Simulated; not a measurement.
# PrO3Ba, PBE +U: a self-consistent calculation at fixed positions

Program: an electronic-structure code (development build), plane waves with its own PAW datasets. The cell is a known structure type with other elements put in, at an estimated volume. It was generated, and needn't be a real material.

## Input

Lengths are in Å, energies in eV and positions fractional. Keys for the starting density, mixing and convergence are left out.

```yaml
crystal:
  lattice:
    - [4.42982692, 0.0, 0.0]
    - [0.0, 4.42982692, 0.0]
    - [0.0, 0.0, 4.42982692]
  atoms:
    - { symbol: Pr, position: [0.0, 0.0, 0.0], spin: 1.0 }
    - { symbol: O, position: [0.5, 0.0, 0.0] }
    - { symbol: O, position: [0.0, 0.5, 0.0] }
    - { symbol: O, position: [0.0, 0.0, 0.5] }
    - { symbol: Ba, position: [0.5, 0.5, 0.5] }
kpoints:
  mp_grid: { grid: [4, 4, 4], shift: [0.5, 0.5, 0.5] }
magnetization:
  spin_polarized: true
scf:
  occupations: { method: fermi_dirac }
hamiltonian:
  pseudopotentials: { kind: paw }
  xc: pbe
  hubbard:
    projectors: all-electron-ortho-atomic
    sites: [{ species: Pr, l: f, u_eff: 3.79 }]
basis:
  ecutwfc: 420
```

## Result

- Free energy: -14592.5315 eV per cell, -2918.5063 eV per atom (its zero depends on the PAW datasets)
- Energy extrapolated to zero smearing: -14592.5314 eV per cell
- Valence electrons: 41
- k-points at the start of the run: 4
- Spin: collinear
- Total spin moment of the cell: about 1.0 μB

Electrons near each atom are the smooth valence density's integral over a sphere (radii in Å: Pr 1.40, O 0.95, Ba 1.40). The spheres may overlap, only waves up to 11 Å⁻¹ are summed, and the values aren't ionic charges. The spin moments are the program's own, from other spheres that don't overlap.

| Atom | Electrons | Spin moment, μB |
|---|---|---|
| Pr 1 | 10.72 | 1.06 |
| O 2 | 5.66 | -0.05 |
| O 3 | 5.66 | -0.05 |
| O 4 | 5.66 | -0.05 |
| Ba 5 | 7.30 | 0.00 |

Eigenvalues of the Hubbard occupation matrices (spin up; spin down):

- Pr 1 4f: 0.03 0.03 0.03 0.15 0.15 0.15 1.00; 0.00 0.03 0.03 0.03 0.10 0.10 0.10

Long-wave Fourier components of the smooth valence density, as the integral over the cell of the density times exp(-iG·r), in electrons:

| h k l | d, Å | Re | Im |
|---|---|---|---|
| 0 0 1 | 4.430 | 8.06 | 0.00 |
| 0 1 0 | 4.430 | 8.06 | 0.00 |
| 1 0 0 | 4.430 | 8.06 | 0.00 |
| 0 1 1 | 3.132 | 4.87 | 0.00 |
| 0 1 -1 | 3.132 | 4.87 | 0.00 |
| 1 0 1 | 3.132 | 4.87 | 0.00 |
| 1 0 -1 | 3.132 | 4.87 | 0.00 |
| 1 1 0 | 3.132 | 4.87 | 0.00 |
| 1 -1 0 | 3.132 | 4.87 | 0.00 |
| 1 1 1 | 2.558 | -10.2 | 0.00 |
| 1 1 -1 | 2.558 | -10.2 | 0.00 |
| 1 -1 1 | 2.558 | -10.2 | 0.00 |
| 1 -1 -1 | 2.558 | -10.2 | 0.00 |
| 0 0 2 | 2.215 | 15.0 | 0.00 |

This state isn't known to be the ground state. An open f shell has many self-consistent states, and a run often ends in a higher one.
